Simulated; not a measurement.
# Hg4Br4S4Cu4, PBE: a self-consistent calculation at fixed positions

Program: an electronic-structure code (development build), plane waves with its own PAW datasets. The cell is disordered. It was generated, and needn't be a real material.

## Input

Lengths are in Å, energies in eV and positions fractional. Keys for the starting density, mixing and convergence are left out.

```yaml
crystal:
  lattice:
    - [6.333245, -4.038304, 0.834719]
    - [1.750742, 6.317859, -0.933055]
    - [-0.764038, 1.510397, 8.546042]
  atoms:
    - { symbol: Hg, position: [0.129376, 0.632104, 0.803306] }
    - { symbol: Hg, position: [0.479685, 0.543841, 0.654501] }
    - { symbol: Br, position: [0.707104, 0.235239, 0.705536] }
    - { symbol: Br, position: [0.211458, 0.436554, 0.093725] }
    - { symbol: Hg, position: [0.341212, 0.953187, 0.573744] }
    - { symbol: Hg, position: [0.864644, 0.847354, 0.634866] }
    - { symbol: S, position: [0.723503, 0.679084, 0.940739] }
    - { symbol: S, position: [0.447213, 0.287903, 0.927105] }
    - { symbol: S, position: [0.378379, 0.652589, 0.351863] }
    - { symbol: S, position: [0.151356, 0.217637, 0.722654] }
    - { symbol: Br, position: [0.124137, 0.120406, 0.334754] }
    - { symbol: Br, position: [0.07993, 0.985338, 0.00041] }
    - { symbol: Cu, position: [0.729967, 0.883608, 0.239209] }
    - { symbol: Cu, position: [0.977928, 0.597689, 0.337774] }
    - { symbol: Cu, position: [0.542749, 0.246015, 0.314596] }
    - { symbol: Cu, position: [0.805319, 0.29221, 0.046805] }
kpoints:
  mp_grid: { grid: [3, 3, 2], shift: [0.0, 0.5, 0.5] }
magnetization:
  spin_polarized: false
scf:
  occupations: { method: fermi_dirac }
  lower_state_search: "off"
hamiltonian:
  pseudopotentials: { kind: paw }
  xc: pbe
basis:
  ecutwfc: 420
```

## Result

- Free energy: -96485.7892 eV per cell, -6030.3618 eV per atom (its zero depends on the PAW datasets)
- Energy extrapolated to zero smearing: -96485.6224 eV per cell
- Valence electrons: 208
- k-points at the start of the run: 9
- Spin: not polarised

Electrons near each atom are the smooth valence density's integral over a sphere (radii in Å: Hg 1.40, Br 1.40, S 1.32, Cu 1.40). The spheres may overlap, only waves up to 11 Å⁻¹ are summed, and the values aren't ionic charges.

| Atom | Electrons |
|---|---|
| Hg 1 | 18.46 |
| Hg 2 | 18.44 |
| Br 3 | 5.96 |
| Br 4 | 5.96 |
| Hg 5 | 18.43 |
| Hg 6 | 18.45 |
| S 7 | 4.94 |
| S 8 | 4.93 |
| S 9 | 4.97 |
| S 10 | 5.02 |
| Br 11 | 5.97 |
| Br 12 | 5.94 |
| Cu 13 | 17.88 |
| Cu 14 | 17.85 |
| Cu 15 | 17.88 |
| Cu 16 | 17.93 |

Long-wave Fourier components of the smooth valence density, as its integral over the cell times exp(-iG·r), in electrons:

| h k l | d, Å | Re | Im |
|---|---|---|---|
| 0 0 1 | 8.697 | -19.3 | 2.18 |
| 1 0 0 | 7.188 | 3.80 | 13.3 |
| 0 1 0 | 6.308 | -7.34 | 12.5 |
| 1 0 -1 | 5.709 | -8.94 | 14.0 |
| 1 -1 0 | 5.673 | -6.43 | -16.8 |
| 1 0 1 | 5.385 | 45.7 | 14.7 |
| 0 1 -1 | 5.141 | 6.30 | -16.9 |
| 0 1 1 | 5.072 | -33.7 | -32.6 |
| 1 -1 -1 | 4.827 | -9.15 | 4.45 |
| 1 -1 1 | 4.679 | -13.7 | 27.2 |
| 0 0 2 | 4.348 | -31.3 | -12.1 |
| 1 1 0 | 4.156 | 2.23 | 34.6 |
| 1 0 -2 | 3.822 | -11.3 | -19.7 |
| 1 1 -1 | 3.815 | 1.81 | -27.6 |

This state isn't known to be the ground state.
